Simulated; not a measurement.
# C7, PBEsol: a self-consistent calculation at fixed positions

Program: an electronic-structure code (development build), plane waves with its own PAW datasets. The cell is a known structure type with other elements put in, then strained and with its atoms displaced. It was generated, and needn't be a real material.

## Input

Lengths are in Å, energies in eV and positions fractional. Keys for the starting density, mixing and convergence are left out.

```yaml
crystal:
  lattice:
    - [2.974733, 0.016276, -0.060474]
    - [-1.633929, 0.814296, 7.18627]
    - [1.47327, -2.56777, -0.017703]
  atoms:
    - { symbol: C, position: [0.140217, 0.391717, 0.131995] }
    - { symbol: C, position: [0.885791, 0.616574, 0.862344] }
    - { symbol: C, position: [0.192375, 0.632883, 0.222532] }
    - { symbol: C, position: [0.768546, 0.340218, 0.796402] }
    - { symbol: C, position: [0.27439, 0.88718, 0.348105] }
    - { symbol: C, position: [0.703095, 0.120625, 0.710048] }
    - { symbol: C, position: [0.028257, 0.010474, 0.980547] }
kpoints:
  mp_grid: { grid: [7, 3, 7], shift: [0.5, 0.5, 0.5] }
magnetization:
  spin_polarized: false
scf:
  occupations: { method: fermi_dirac }
  lower_state_search: "off"
hamiltonian:
  pseudopotentials: { kind: paw }
  xc: pbesol
basis:
  ecutwfc: 420
```

## Result

- Free energy: -1709.8996 eV per cell, -244.2714 eV per atom (its zero depends on the PAW datasets)
- Energy extrapolated to zero smearing: -1709.8716 eV per cell
- Valence electrons: 28
- k-points at the start of the run: 74
- Spin: not polarised

Electrons near each atom are the smooth valence density's integral over a sphere (radii in Å: C 1.06). The spheres may overlap, only waves up to 11 Å⁻¹ are summed, and the values aren't ionic charges.

| Atom | Electrons |
|---|---|
| C 1 | 3.80 |
| C 2 | 3.75 |
| C 3 | 3.98 |
| C 4 | 4.00 |
| C 5 | 3.46 |
| C 6 | 3.73 |
| C 7 | 3.63 |

Long-wave Fourier components of the smooth valence density, as its integral over the cell times exp(-iG·r), in electrons:

| h k l | d, Å | Re | Im |
|---|---|---|---|
| 0 1 0 | 7.155 | -0.87 | -0.59 |
| 0 2 0 | 3.578 | 2.65 | -0.64 |
| 0 0 1 | 2.560 | 3.65 | 0.51 |
| 1 0 0 | 2.556 | 4.37 | -0.43 |
| 1 -1 1 | 2.554 | 4.35 | -0.06 |
| 1 -1 0 | 2.538 | -4.70 | -0.52 |
| 0 1 -1 | 2.499 | -4.73 | -1.30 |
| 1 0 1 | 2.476 | -4.41 | -0.02 |
| 0 3 0 | 2.385 | 4.26 | 0.47 |
| 1 -2 1 | 2.341 | 2.15 | -0.20 |
| 0 1 1 | 2.331 | 1.41 | 0.06 |
| 1 1 0 | 2.294 | 1.79 | 0.40 |
| 1 -2 0 | 2.257 | -0.49 | -0.52 |
| 0 2 -1 | 2.199 | -0.59 | 0.04 |

This state isn't known to be the ground state.
